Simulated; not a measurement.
# Au2Pt2Sr4, PBE: a self-consistent calculation at fixed positions

Program: an electronic-structure code (development build), plane waves with its own PAW datasets. The cell is a known structure type with other elements put in, at an estimated volume. It was generated, and needn't be a real material.

## Input

Lengths are in Å, energies in eV and positions fractional. Keys for the starting density, mixing and convergence are left out.

```yaml
crystal:
  lattice:
    - [3.834297, 0.0, 0.0]
    - [1.917148, -9.613563, 0.0]
    - [0.0, 0.0, -5.305291]
  atoms:
    - { symbol: Au, position: [0.041, 0.918, 0.75] }
    - { symbol: Au, position: [0.959, 0.082, 0.25] }
    - { symbol: Pt, position: [0.8, 0.4, 0.75] }
    - { symbol: Pt, position: [0.2, 0.6, 0.25] }
    - { symbol: Sr, position: [0.215, 0.57, 0.75] }
    - { symbol: Sr, position: [0.785, 0.43, 0.25] }
    - { symbol: Sr, position: [0.401, 0.198, 0.75] }
    - { symbol: Sr, position: [0.599, 0.802, 0.25] }
kpoints:
  mp_grid: { grid: [5, 2, 4], shift: [0.0, 0.0, 0.0] }
magnetization:
  spin_polarized: false
scf:
  occupations: { method: methfessel_paxton, width: 0.0189 }
  lower_state_search: "off"
hamiltonian:
  pseudopotentials: { kind: paw }
  xc: pbe
basis:
  ecutwfc: 420
```

## Result

- Free energy: -65522.0467 eV per cell, -8190.2558 eV per atom (its zero depends on the PAW datasets)
- Energy extrapolated to zero smearing: -65522.0465 eV per cell
- Valence electrons: 114
- k-points at the start of the run: 18
- Spin: not polarised

Electrons near each atom are the smooth valence density's integral over a sphere (radii in Å: Au 1.40, Pt 1.40, Sr 1.40). The spheres may overlap, only waves up to 11 Å⁻¹ are summed, and the values aren't ionic charges.

| Atom | Electrons |
|---|---|
| Au 1 | 17.76 |
| Au 2 | 17.76 |
| Pt 3 | 17.44 |
| Pt 4 | 17.44 |
| Sr 5 | 8.64 |
| Sr 6 | 8.64 |
| Sr 7 | 8.19 |
| Sr 8 | 8.19 |

Long-wave Fourier components of the smooth valence density, as its integral over the cell times exp(-iG·r), in electrons:

| h k l | d, Å | Re | Im |
|---|---|---|---|
| 0 1 0 | 9.614 | -6.86 | 0.00 |
| 0 2 0 | 4.807 | 23.2 | 0.00 |
| 0 1 1 | 4.645 | 9.04 | 0.00 |
| 0 1 -1 | 4.645 | -9.04 | 0.00 |
| 1 0 0 | 3.760 | 28.1 | 0.00 |
| 1 1 0 | 3.760 | 28.1 | 0.00 |
| 0 2 1 | 3.562 | -31.7 | 0.00 |
| 0 2 -1 | 3.562 | 31.7 | 0.00 |
| 1 2 0 | 3.290 | -4.59 | 0.00 |
| 1 -1 0 | 3.290 | -4.58 | 0.00 |
| 0 3 0 | 3.204 | -3.14 | 0.00 |
| 1 0 1 | 3.068 | -0.24 | 0.00 |
| 1 0 -1 | 3.068 | 0.24 | 0.00 |
| 1 1 1 | 3.068 | 0.23 | 0.00 |

This state isn't known to be the ground state.
